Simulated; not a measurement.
# SnY, PBE with spin-orbit coupling: a self-consistent calculation at fixed positions

Program: an electronic-structure code (development build), plane waves with its own PAW datasets. The cell is a known structure type with other elements put in, at an estimated volume. It was generated, and needn't be a real material.

## Input

Lengths are in Å, energies in eV and positions fractional. Keys for the starting density, mixing and convergence are left out.

```yaml
crystal:
  lattice:
    - [0.0, 3.086976, 3.086976]
    - [3.086976, 0.0, 3.086976]
    - [3.086976, 3.086976, 0.0]
  atoms:
    - { symbol: Sn, position: [0.0, 0.0, 0.0] }
    - { symbol: "Y", position: [0.5, 0.5, 0.5] }
kpoints:
  mp_grid: { grid: [5, 5, 5], shift: [0.0, 0.0, 0.0] }
magnetization:
  noncollinear: true
  spin_orbit: true
scf:
  occupations: { method: gaussian, width: 0.0301 }
hamiltonian:
  pseudopotentials: { kind: paw_fr }
  xc: pbe
basis:
  ecutwfc: 420
```

## Result

- Free energy: -9876.8418 eV per cell, -4938.4209 eV per atom (its zero depends on the PAW datasets)
- Energy extrapolated to zero smearing: -9876.8401 eV per cell
- Valence electrons: 25
- k-points at the start of the run: 10
- Spin: spinor wavefunctions, with every site's spin moment under 0.01 μB

Electrons near each atom are the smooth valence density's integral over a sphere (radii in Å: Sn 1.40, Y 1.40). The spheres may overlap, only waves up to 11 Å⁻¹ are summed, and the values aren't ionic charges.

| Atom | Electrons |
|---|---|
| Sn 1 | 12.40 |
| Y 2 | 8.86 |

Long-wave Fourier components of the smooth valence density, as its integral over the cell times exp(-iG·r), in electrons:

| h k l | d, Å | Re | Im |
|---|---|---|---|
| 1 1 1 | 3.564 | 3.15 | 0.00 |
| 0 0 1 | 3.564 | 3.15 | 0.00 |
| 0 1 0 | 3.564 | 3.15 | 0.00 |
| 1 0 0 | 3.564 | 3.15 | 0.00 |
| 0 1 1 | 3.087 | 13.7 | 0.00 |
| 1 0 1 | 3.087 | 13.7 | 0.00 |
| 1 1 0 | 3.087 | 13.7 | 0.00 |
| 0 1 -1 | 2.183 | 9.18 | 0.00 |
| 1 0 -1 | 2.183 | 9.18 | 0.00 |
| 1 1 2 | 2.183 | 9.18 | 0.00 |
| 1 2 1 | 2.183 | 9.18 | 0.00 |
| 1 -1 0 | 2.183 | 9.18 | 0.00 |
| 2 1 1 | 2.183 | 9.18 | 0.00 |
| 0 1 2 | 1.861 | 2.19 | 0.00 |

A later search on this cell and these settings reached a state 1.1 meV per atom lower, so the state above isn't the ground state.
